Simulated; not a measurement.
# Sn4O4, revPBE with spin-orbit coupling: a self-consistent calculation at fixed positions

Program: an electronic-structure code (development build), plane waves with its own PAW datasets. The cell matches entry 1101035 of the Crystallography Open Database, at 0.966 times its volume per atom.

## Input

Lengths are in Å, energies in eV and positions fractional. Keys for the starting density, mixing and convergence are left out.

```yaml
crystal:
  lattice:
    - [2.47126135, 2.82712299, 0.0]
    - [2.47126135, -2.82712299, 0.0]
    - [0.0, 0.0, -10.9921705]
  atoms:
    - { symbol: Sn, position: [0.0, 0.0, 0.0] }
    - { symbol: Sn, position: [0.0, 0.0, 0.5] }
    - { symbol: Sn, position: [0.441, 0.559, 0.746] }
    - { symbol: Sn, position: [0.559, 0.441, 0.246] }
    - { symbol: O, position: [0.43, 0.93, 0.62] }
    - { symbol: O, position: [0.57, 0.07, 0.12] }
    - { symbol: O, position: [0.07, 0.57, 0.62] }
    - { symbol: O, position: [0.93, 0.43, 0.12] }
kpoints:
  mp_grid: { grid: [5, 5, 2], shift: [0.0, 0.0, 0.5] }
magnetization:
  noncollinear: true
  spin_orbit: true
scf:
  occupations: { method: fermi_dirac }
hamiltonian:
  pseudopotentials: { kind: paw_fr }
  xc: revpbe
basis:
  ecutwfc: 420
```

## Result

- Free energy: -26396.6409 eV per cell, -3299.5801 eV per atom (its zero depends on the PAW datasets)
- Energy extrapolated to zero smearing: -26396.5994 eV per cell
- Valence electrons: 80
- k-points at the start of the run: 9
- Spin: spinor wavefunctions, with every site's spin moment under 0.01 μB

Electrons near each atom are the smooth valence density's integral over a sphere (radii in Å: Sn 1.40, O 0.95). The spheres may overlap, only waves up to 11 Å⁻¹ are summed, and the values aren't ionic charges.

| Atom | Electrons |
|---|---|
| Sn 1 | 12.17 |
| Sn 2 | 12.17 |
| Sn 3 | 12.45 |
| Sn 4 | 12.45 |
| O 5 | 5.72 |
| O 6 | 5.72 |
| O 7 | 5.72 |
| O 8 | 5.72 |

Long-wave Fourier components of the smooth valence density, as its integral over the cell times exp(-iG·r), in electrons:

| h k l | d, Å | Re | Im |
|---|---|---|---|
| 0 0 2 | 5.496 | 1.40 | -23.1 |
| 1 0 0 | 3.721 | 1.24 | 0.00 |
| 0 1 0 | 3.721 | 1.24 | 0.00 |
| 1 0 1 | 3.525 | 12.2 | 6.07 |
| 1 0 -1 | 3.525 | -12.2 | 6.07 |
| 0 1 1 | 3.525 | -12.2 | -6.07 |
| 0 1 -1 | 3.525 | 12.2 | -6.07 |
| 1 0 2 | 3.081 | 32.1 | 0.78 |
| 1 0 -2 | 3.081 | 32.1 | -0.78 |
| 0 1 2 | 3.081 | 32.1 | 0.78 |
| 0 1 -2 | 3.081 | 32.1 | -0.78 |
| 1 -1 0 | 2.827 | 9.61 | 0.00 |
| 0 0 4 | 2.748 | 12.8 | -0.66 |
| 1 -1 1 | 2.738 | -10.0 | -0.32 |

This state isn't known to be the ground state.
